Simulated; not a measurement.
# Pt4As8, PBE: a self-consistent calculation at fixed positions

Program: an electronic-structure code (development build), plane waves with its own PAW datasets. The cell is a crystal's, with a point defect. It was generated, and needn't be a real material.

## Input

Lengths are in Å, energies in eV and positions fractional. Keys for the starting density, mixing and convergence are left out.

```yaml
crystal:
  lattice:
    - [6.148524, 0.011729, -0.034739]
    - [0.011729, 6.068962, -0.024306]
    - [-0.034739, -0.024306, 6.141891]
  atoms:
    - { symbol: Pt, position: [0.004143, 0.001874, 0.998519] }
    - { symbol: As, position: [0.500842, 0.001609, 0.498242] }
    - { symbol: Pt, position: [0.496763, 0.504578, 0.003094] }
    - { symbol: Pt, position: [0.985532, 0.509447, 0.49879] }
    - { symbol: As, position: [0.375584, 0.384972, 0.384511] }
    - { symbol: As, position: [0.119961, 0.628085, 0.881062] }
    - { symbol: Pt, position: [0.887177, 0.124505, 0.614424] }
    - { symbol: As, position: [0.617929, 0.8966, 0.116027] }
    - { symbol: As, position: [0.604159, 0.616464, 0.620322] }
    - { symbol: As, position: [0.881426, 0.378905, 0.113165] }
    - { symbol: As, position: [0.119095, 0.881908, 0.385926] }
    - { symbol: As, position: [0.391597, 0.120958, 0.878767] }
kpoints:
  mp_grid: { grid: [3, 3, 3], shift: [0.0, 0.5, 0.5] }
magnetization:
  spin_polarized: false
scf:
  occupations: { method: fermi_dirac }
  lower_state_search: "off"
hamiltonian:
  pseudopotentials: { kind: paw }
  xc: pbe
basis:
  ecutwfc: 420
```

## Result

- Free energy: -88943.3663 eV per cell, -7411.9472 eV per atom (its zero depends on the PAW datasets)
- Energy extrapolated to zero smearing: -88943.2872 eV per cell
- Valence electrons: 192
- k-points at the start of the run: 14
- Spin: not polarised

Electrons near each atom are the smooth valence density's integral over a sphere (radii in Å: Pt 1.40, As 1.40). The spheres may overlap, only waves up to 11 Å⁻¹ are summed, and the values aren't ionic charges.

| Atom | Electrons |
|---|---|
| Pt 1 | 17.14 |
| As 2 | 14.24 |
| Pt 3 | 17.11 |
| Pt 4 | 17.14 |
| As 5 | 14.08 |
| As 6 | 14.13 |
| Pt 7 | 17.03 |
| As 8 | 14.12 |
| As 9 | 14.13 |
| As 10 | 14.10 |
| As 11 | 14.09 |
| As 12 | 14.13 |

Long-wave Fourier components of the smooth valence density, as its integral over the cell times exp(-iG·r), in electrons:

| h k l | d, Å | Re | Im |
|---|---|---|---|
| 1 0 0 | 6.148 | 3.46 | 1.22 |
| 0 0 1 | 6.141 | 0.36 | 2.18 |
| 0 1 0 | 6.069 | 0.04 | -1.65 |
| 1 0 -1 | 4.370 | -2.97 | -1.29 |
| 0 1 -1 | 4.334 | 1.48 | -0.15 |
| 1 1 0 | 4.327 | 5.84 | 0.27 |
| 1 0 1 | 4.321 | -3.72 | -0.54 |
| 1 -1 0 | 4.311 | 0.38 | 1.34 |
| 0 1 1 | 4.300 | 1.99 | 0.96 |
| 1 1 -1 | 3.560 | 11.1 | -0.84 |
| 1 -1 -1 | 3.532 | 11.5 | -0.36 |
| 1 -1 1 | 3.525 | 11.1 | 0.55 |
| 1 1 1 | 3.515 | 12.3 | 3.13 |
| 2 0 0 | 3.074 | 52.9 | 2.74 |

This state isn't known to be the ground state.
